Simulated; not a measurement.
# SbDyAu, PBE: a self-consistent calculation at fixed positions

Program: an electronic-structure code (development build), plane waves with its own PAW datasets. The cell is a known structure type with other elements put in, at an estimated volume. It was generated, and needn't be a real material.

## Input

Lengths are in Å, energies in eV and positions fractional. Keys for the starting density, mixing and convergence are left out.

```yaml
crystal:
  lattice:
    - [0.0, 3.395773, 3.395773]
    - [3.395773, 0.0, 3.395773]
    - [3.395773, 3.395773, 0.0]
  atoms:
    - { symbol: Sb, position: [0.0, 0.0, 0.0] }
    - { symbol: Dy, position: [0.5, 0.5, 0.5] }
    - { symbol: Au, position: [0.25, 0.25, 0.25] }
kpoints:
  mp_grid: { grid: [5, 5, 5], shift: [0.0, 0.0, 0.0] }
magnetization:
  spin_polarized: false
scf:
  occupations: { method: fermi_dirac, width: 0.1482 }
  lower_state_search: "off"
hamiltonian:
  pseudopotentials: { kind: paw }
  xc: pbe
basis:
  ecutwfc: 420
```

## Result

- Free energy: -30238.5826 eV per cell, -10079.5275 eV per atom (its zero depends on the PAW datasets)
- Energy extrapolated to zero smearing: -30237.9614 eV per cell
- Valence electrons: 54
- k-points at the start of the run: 10
- Spin: not polarised

Electrons near each atom are the smooth valence density's integral over a sphere (radii in Å: Sb 1.40, Dy 1.40, Au 1.40). The spheres may overlap, only waves up to 11 Å⁻¹ are summed, and the values aren't ionic charges.

| Atom | Electrons |
|---|---|
| Sb 1 | 13.11 |
| Dy 2 | 17.93 |
| Au 3 | 17.95 |

Long-wave Fourier components of the smooth valence density, as the integral over the cell of the density times exp(-iG·r), in electrons:

| h k l | d, Å | Re | Im |
|---|---|---|---|
| 0 1 0 | 3.921 | -4.13 | -14.2 |
| 1 0 0 | 3.921 | -4.13 | -14.2 |
| 1 1 1 | 3.921 | -4.13 | 14.2 |
| 0 0 1 | 3.921 | -4.13 | -14.2 |
| 0 1 1 | 3.396 | 10.6 | 0.00 |
| 1 0 1 | 3.396 | 10.6 | 0.00 |
| 1 1 0 | 3.396 | 10.6 | 0.00 |
| 0 1 -1 | 2.401 | 27.0 | 0.00 |
| 1 0 -1 | 2.401 | 27.0 | 0.00 |
| 1 1 2 | 2.401 | 27.0 | 0.00 |
| 1 2 1 | 2.401 | 27.0 | 0.00 |
| 1 -1 0 | 2.401 | 27.0 | 0.00 |
| 2 1 1 | 2.401 | 27.0 | 0.00 |
| 0 2 1 | 2.048 | -2.99 | 7.23 |

This state isn't known to be the ground state. Spin polarisation was switched off, and a magnetic state may lie much lower.
